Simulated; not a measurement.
# Ag2Bi2Se4S, PBE: a self-consistent calculation at fixed positions

Program: an electronic-structure code (development build), plane waves with its own PAW datasets. The cell is a crystal's, with a point defect. It was generated, and needn't be a real material.

## Input

Lengths are in Å, energies in eV and positions fractional. Keys for the starting density, mixing and convergence are left out.

```yaml
crystal:
  lattice:
    - [2.515144, -5.866154, -3.597748]
    - [0.062382, 2.221515, -3.564771]
    - [5.93475, 4.102235, -0.071079]
  atoms:
    - { symbol: Ag, position: [0.985915, 0.973974, 0.986035] }
    - { symbol: Ag, position: [0.509095, 0.479595, 0.003393] }
    - { symbol: Bi, position: [0.23192, 0.284559, 0.4947] }
    - { symbol: Bi, position: [0.755314, 0.744074, 0.504302] }
    - { symbol: Se, position: [0.163445, 0.614856, 0.77032] }
    - { symbol: Se, position: [0.637583, 0.11735, 0.78462] }
    - { symbol: Se, position: [0.371102, 0.888513, 0.209593] }
    - { symbol: Se, position: [0.870556, 0.404952, 0.217259] }
    - { symbol: S, position: [0.268299, 0.13594, 0.866677] }
kpoints:
  mp_grid: { grid: [3, 5, 3], shift: [0.5, 0.0, 0.5] }
magnetization:
  spin_polarized: false
scf:
  occupations: { method: fermi_dirac }
  lower_state_search: "off"
hamiltonian:
  pseudopotentials: { kind: paw }
  xc: pbe
total_charge: 2
basis:
  ecutwfc: 420
```

## Result

- Free energy: -62772.0696 eV per cell, -6974.6744 eV per atom (its zero depends on the PAW datasets)
- Energy extrapolated to zero smearing: -62772.0077 eV per cell
- Valence electrons: 136
- k-points at the start of the run: 23
- Spin: not polarised

Electrons near each atom are the smooth valence density's integral over a sphere (radii in Å: Ag 1.40, Bi 1.40, Se 1.40, S 1.32). The spheres may overlap, only waves up to 11 Å⁻¹ are summed, and the values aren't ionic charges.

| Atom | Electrons |
|---|---|
| Ag 1 | 17.97 |
| Ag 2 | 17.93 |
| Bi 3 | 12.61 |
| Bi 4 | 12.47 |
| Se 5 | 15.31 |
| Se 6 | 14.80 |
| Se 7 | 14.88 |
| Se 8 | 14.79 |
| S 9 | 5.83 |

Long-wave Fourier components of the smooth valence density, as its integral over the cell times exp(-iG·r), in electrons:

| h k l | d, Å | Re | Im |
|---|---|---|---|
| 1 0 0 | 7.211 | -0.72 | -3.70 |
| 0 0 1 | 6.725 | 24.0 | 5.03 |
| 1 0 -1 | 5.419 | -7.76 | 0.12 |
| 1 0 1 | 4.534 | 0.36 | -0.61 |
| 0 1 1 | 4.045 | 7.33 | 2.42 |
| 0 1 0 | 3.972 | -1.12 | -1.18 |
| 2 0 0 | 3.606 | -2.23 | 1.67 |
| 1 -1 -1 | 3.604 | 8.87 | -10.3 |
| 1 1 0 | 3.565 | 6.49 | 3.56 |
| 1 1 1 | 3.456 | -1.67 | 4.99 |
| 2 0 -1 | 3.441 | -2.21 | 11.5 |
| 1 -1 0 | 3.399 | 0.55 | -2.36 |
| 0 0 2 | 3.362 | 1.37 | 2.43 |
| 1 0 -2 | 3.277 | 0.02 | 1.73 |

This state isn't known to be the ground state.
